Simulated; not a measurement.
# BiNdS2, a composed functional +U: a self-consistent calculation at fixed positions

Program: an electronic-structure code (development build), plane waves with its own PAW datasets. The cell is a known structure type with other elements put in, at an estimated volume. It was generated, and needn't be a real material.

## Input

Lengths are in Å, energies in eV and positions fractional. Keys for the starting density, mixing and convergence are left out.

```yaml
crystal:
  lattice:
    - [4.065441, 0.0, 0.0]
    - [-2.032721, 3.520778, 0.0]
    - [-2.032721, 1.173593, 7.129485]
  atoms:
    - { symbol: Bi, position: [0.0, 0.0, 0.0] }
    - { symbol: Nd, position: [0.5, 0.5, 0.5] }
    - { symbol: S, position: [0.23595, 0.76405, 0.70785] }
    - { symbol: S, position: [0.76405, 0.23595, 0.29215] }
kpoints:
  mp_grid: { grid: [5, 5, 3], shift: [0.0, 0.0, 0.0] }
magnetization:
  spin_polarized: false
scf:
  occupations: { method: fermi_dirac, width: 0.0136 }
hamiltonian:
  pseudopotentials: { kind: paw }
  xc: { exchange: r2scan, correlation: pbesol }
  hubbard:
    projectors: all-electron-ortho-atomic
    sites: [{ species: Nd, l: f, u_eff: 6.02 }]
basis:
  ecutwfc: 500
```

## Result

- Free energy: -21598.4469 eV per cell, -5399.6117 eV per atom (its zero depends on the PAW datasets)
- Energy extrapolated to zero smearing: -21598.4455 eV per cell
- Valence electrons: 41
- k-points at the start of the run: 38 (the crystal's symmetry wasn't imposed)
- Spin: not polarised

Electrons near each atom are the smooth valence density's integral over a sphere (radii in Å: Bi 1.40, Nd 1.40, S 1.32). The spheres may overlap, only waves up to 11 Å⁻¹ are summed, and the values aren't ionic charges.

| Atom | Electrons |
|---|---|
| Bi 1 | 12.54 |
| Nd 2 | 11.64 |
| S 3 | 5.44 |
| S 4 | 5.44 |

Eigenvalues of the Hubbard occupation matrices (for one spin):

- Nd 2 4f: 0.00 0.00 0.00 0.01 0.01 0.75 0.99

Long-wave Fourier components of the smooth valence density, as its integral over the cell times exp(-iG·r), in electrons:

| h k l | d, Å | Re | Im |
|---|---|---|---|
| 0 0 1 | 7.130 | -1.60 | 0.00 |
| 0 0 2 | 3.565 | 11.5 | 0.00 |
| 0 1 0 | 3.474 | 1.77 | 0.00 |
| 1 -1 -1 | 3.474 | 1.77 | 0.00 |
| 1 0 0 | 3.474 | 1.77 | 0.00 |
| 0 1 1 | 3.344 | 9.85 | 0.00 |
| 1 -1 0 | 3.344 | 9.85 | 0.00 |
| 1 0 -1 | 3.344 | 9.85 | 0.00 |
| 0 1 -1 | 2.941 | 19.0 | 0.00 |
| 1 -1 -2 | 2.941 | 19.0 | 0.00 |
| 1 0 1 | 2.941 | 19.0 | 0.00 |
| 0 1 2 | 2.718 | 3.15 | 0.00 |
| 1 -1 1 | 2.718 | 3.15 | 0.00 |
| 1 0 -2 | 2.718 | 3.15 | 0.00 |

This state isn't known to be the ground state.
